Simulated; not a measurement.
# In2Ag4Ce2, a composed functional: a self-consistent calculation at fixed positions

Program: an electronic-structure code (development build), plane waves with its own PAW datasets. The cell is disordered. It was generated, and needn't be a real material.

## Input

Lengths are in Å, energies in eV and positions fractional. Keys for the starting density, mixing and convergence are left out.

```yaml
crystal:
  lattice:
    - [6.193729, -1.095365, 0.145775]
    - [0.506678, 5.566797, 0.265768]
    - [-0.212434, -0.250146, 5.365959]
  atoms:
    - { symbol: In, position: [0.597889, 0.379545, 0.947012] }
    - { symbol: In, position: [0.848117, 0.073016, 0.150912] }
    - { symbol: Ag, position: [0.901879, 0.209138, 0.677845] }
    - { symbol: Ag, position: [0.381698, 0.945552, 0.954006] }
    - { symbol: Ag, position: [0.447231, 0.639327, 0.307426] }
    - { symbol: Ag, position: [0.694099, 0.777235, 0.689103] }
    - { symbol: Ce, position: [0.965711, 0.586606, 0.27959] }
    - { symbol: Ce, position: [0.327104, 0.136299, 0.456582] }
kpoints:
  mp_grid: { grid: [3, 3, 4], shift: [0.5, 0.5, 0.0] }
magnetization:
  spin_polarized: false
scf:
  occupations: { method: fermi_dirac }
  lower_state_search: standard
hamiltonian:
  pseudopotentials: { kind: paw }
  xc: { exchange: r2scan, correlation: pbe }
basis:
  ecutwfc: 500
```

## Result

- Free energy: -54812.7165 eV per cell, -6851.5896 eV per atom (its zero depends on the PAW datasets)
- Energy extrapolated to zero smearing: -54812.4820 eV per cell
- Valence electrons: 126
- k-points at the start of the run: 19
- Spin: not polarised

Electrons near each atom are the smooth valence density's integral over a sphere (radii in Å: In 1.40, Ag 1.40, Ce 1.40). The spheres may overlap, only waves up to 11 Å⁻¹ are summed, and the values aren't ionic charges.

| Atom | Electrons |
|---|---|
| In 1 | 11.75 |
| In 2 | 11.69 |
| Ag 3 | 18.24 |
| Ag 4 | 18.24 |
| Ag 5 | 18.31 |
| Ag 6 | 18.22 |
| Ce 7 | 9.39 |
| Ce 8 | 9.35 |

Long-wave Fourier components of the smooth valence density, as its integral over the cell times exp(-iG·r), in electrons:

| h k l | d, Å | Re | Im |
|---|---|---|---|
| 1 0 0 | 6.270 | -18.6 | 18.2 |
| 0 1 0 | 5.577 | 12.2 | 4.39 |
| 0 0 1 | 5.376 | 3.21 | 3.53 |
| 1 -1 0 | 4.350 | 0.14 | 18.9 |
| 1 0 -1 | 4.097 | 6.99 | -5.71 |
| 1 0 1 | 4.065 | -29.5 | 1.72 |
| 1 1 0 | 4.005 | 7.26 | -26.9 |
| 0 1 -1 | 3.876 | 0.30 | -16.5 |
| 0 1 1 | 3.864 | 18.7 | 11.1 |
| 1 -1 -1 | 3.387 | -14.9 | -16.6 |
| 1 -1 1 | 3.377 | -15.0 | -14.0 |
| 1 1 -1 | 3.223 | -3.01 | 12.5 |
| 1 1 1 | 3.201 | 18.3 | -12.6 |
| 2 0 0 | 3.135 | 7.36 | 31.1 |

This state isn't known to be the ground state.
